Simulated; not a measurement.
# ThSe, RPBE: a self-consistent calculation at fixed positions

Program: an electronic-structure code (development build), plane waves with its own PAW datasets. The cell matches entry 9008746 of the Crystallography Open Database, at 1.028 times its volume per atom.

## Input

Lengths are in Å, energies in eV and positions fractional. Keys for the starting density, mixing and convergence are left out.

```yaml
crystal:
  lattice:
    - [0.0, 2.96496762, 2.96496762]
    - [2.96496762, 0.0, 2.96496762]
    - [2.96496762, 2.96496762, 0.0]
  atoms:
    - { symbol: Th, position: [0.0, 0.0, 0.0] }
    - { symbol: Se, position: [0.5, 0.5, 0.5] }
kpoints:
  mp_grid: { grid: [5, 5, 5], shift: [0.0, 0.0, 0.0] }
magnetization:
  spin_polarized: false
scf:
  occupations: { method: cold, width: 0.1944 }
  lower_state_search: "off"
hamiltonian:
  pseudopotentials: { kind: paw }
  xc: rpbe
basis:
  ecutwfc: 420
```

## Result

- Free energy: -18729.8561 eV per cell, -9364.9281 eV per atom (its zero depends on the PAW datasets)
- Energy extrapolated to zero smearing: -18729.8481 eV per cell
- Valence electrons: 28
- k-points at the start of the run: 10
- Spin: not polarised

Electrons near each atom are the smooth valence density's integral over a sphere (radii in Å: Th 1.40, Se 1.40). The spheres may overlap, only waves up to 11 Å⁻¹ are summed, and the values aren't ionic charges.

| Atom | Electrons |
|---|---|
| Th 1 | 8.57 |
| Se 2 | 15.33 |

Long-wave Fourier components of the smooth valence density, as its integral over the cell times exp(-iG·r), in electrons:

| h k l | d, Å | Re | Im |
|---|---|---|---|
| 0 0 1 | 3.424 | -6.92 | 0.00 |
| 0 1 0 | 3.424 | -6.92 | 0.00 |
| 1 0 0 | 3.424 | -6.92 | 0.00 |
| 1 1 1 | 3.424 | -6.92 | 0.00 |
| 0 1 1 | 2.965 | 14.5 | 0.00 |
| 1 0 1 | 2.965 | 14.5 | 0.00 |
| 1 1 0 | 2.965 | 14.5 | 0.00 |
| 0 1 -1 | 2.096 | 9.49 | 0.00 |
| 1 0 -1 | 2.096 | 9.49 | 0.00 |
| 1 1 2 | 2.096 | 9.49 | 0.00 |
| 1 2 1 | 2.096 | 9.49 | 0.00 |
| 1 -1 0 | 2.096 | 9.49 | 0.00 |
| 2 1 1 | 2.096 | 9.49 | 0.00 |
| 0 1 2 | 1.788 | -6.37 | 0.00 |

This state isn't known to be the ground state.
